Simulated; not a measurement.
# Co2, PBE with spin-orbit coupling: a self-consistent calculation at fixed positions

Program: an electronic-structure code (development build), plane waves with its own PAW datasets. The cell is a known structure type with other elements put in, at an estimated volume. It was generated, and needn't be a real material.

## Input

Lengths are in Å, energies in eV and positions fractional. Keys for the starting density, mixing and convergence are left out.

```yaml
crystal:
  lattice:
    - [3.54921845, 1.87970296, 1.69292554]
    - [1.71112696, 3.61261234, 1.76795351]
    - [1.67124602, 1.83578478, 3.54007844]
  atoms:
    - { symbol: Co, position: [0.017723096, 0.987562635, 0.003947522], spin: 2.88, spin_axis: [0.0, 0.0, 1.0] }
    - { symbol: Co, position: [0.500400683, 0.461188479, 0.547101301], spin: 2.88, spin_axis: [0.24851, 0.0, 0.96863] }
kpoints:
  mp_grid: { grid: [8, 8, 8], shift: [0.5, 0.0, 0.0] }
magnetization:
  noncollinear: true
  spin_orbit: true
scf:
  occupations: { method: methfessel_paxton, width: 0.0701 }
hamiltonian:
  pseudopotentials: { kind: paw_fr }
  xc: pbe
basis:
  ecutwfc: 420
```

## Result

The moments were held by a constraint that the input above leaves out: spin_locking {"lock_directions": true}.

- Free energy: -10252.6756 eV per cell, -5126.3378 eV per atom (its zero depends on the PAW datasets)
- Energy extrapolated to zero smearing: -10252.6757 eV per cell
- Valence electrons: 34
- k-points at the start of the run: 512
- Spin: spinor wavefunctions
- Total spin moment of the cell: about (0.4, 0.0, 3.4) μB

Electrons near each atom are the smooth valence density's integral over a sphere (radii in Å: Co 1.39). The spheres may overlap, only waves up to 11 Å⁻¹ are summed, and the values aren't ionic charges. The spin moments are the program's own, under a smooth weight round each atom that overlaps its neighbours', so an atom can show some of a neighbour's spin and they needn't add up to the total.

| Atom | Electrons | Spin moment (x, y, z), μB |
|---|---|---|
| Co 1 | 16.87 | 0.00, 0.00, 1.72 |
| Co 2 | 16.87 | 0.42, 0.00, 1.67 |

Long-wave Fourier components of the smooth valence density, as its integral over the cell times exp(-iG·r), in electrons:

| h k l | d, Å | Re | Im |
|---|---|---|---|
| 1 1 1 | 4.091 | 0.00 | -0.05 |
| 1 0 0 | 2.215 | -0.06 | -1.13 |
| 0 0 1 | 2.191 | 0.44 | 2.75 |
| 0 1 0 | 2.123 | 0.27 | -1.64 |
| 1 1 0 | 2.119 | 19.7 | 2.06 |
| 0 1 1 | 2.117 | 19.9 | 0.01 |
| 2 2 2 | 2.046 | 19.3 | -2.18 |
| 1 0 1 | 2.009 | 18.6 | -4.10 |
| 2 1 1 | 1.814 | 17.3 | -1.96 |
| 1 1 2 | 1.787 | 16.6 | -3.65 |
| 1 2 1 | 1.780 | 16.9 | 1.78 |
| 2 2 1 | 1.674 | 0.11 | -2.21 |
| 1 2 2 | 1.662 | 0.04 | 0.81 |
| 2 1 2 | 1.595 | 0.32 | 1.15 |
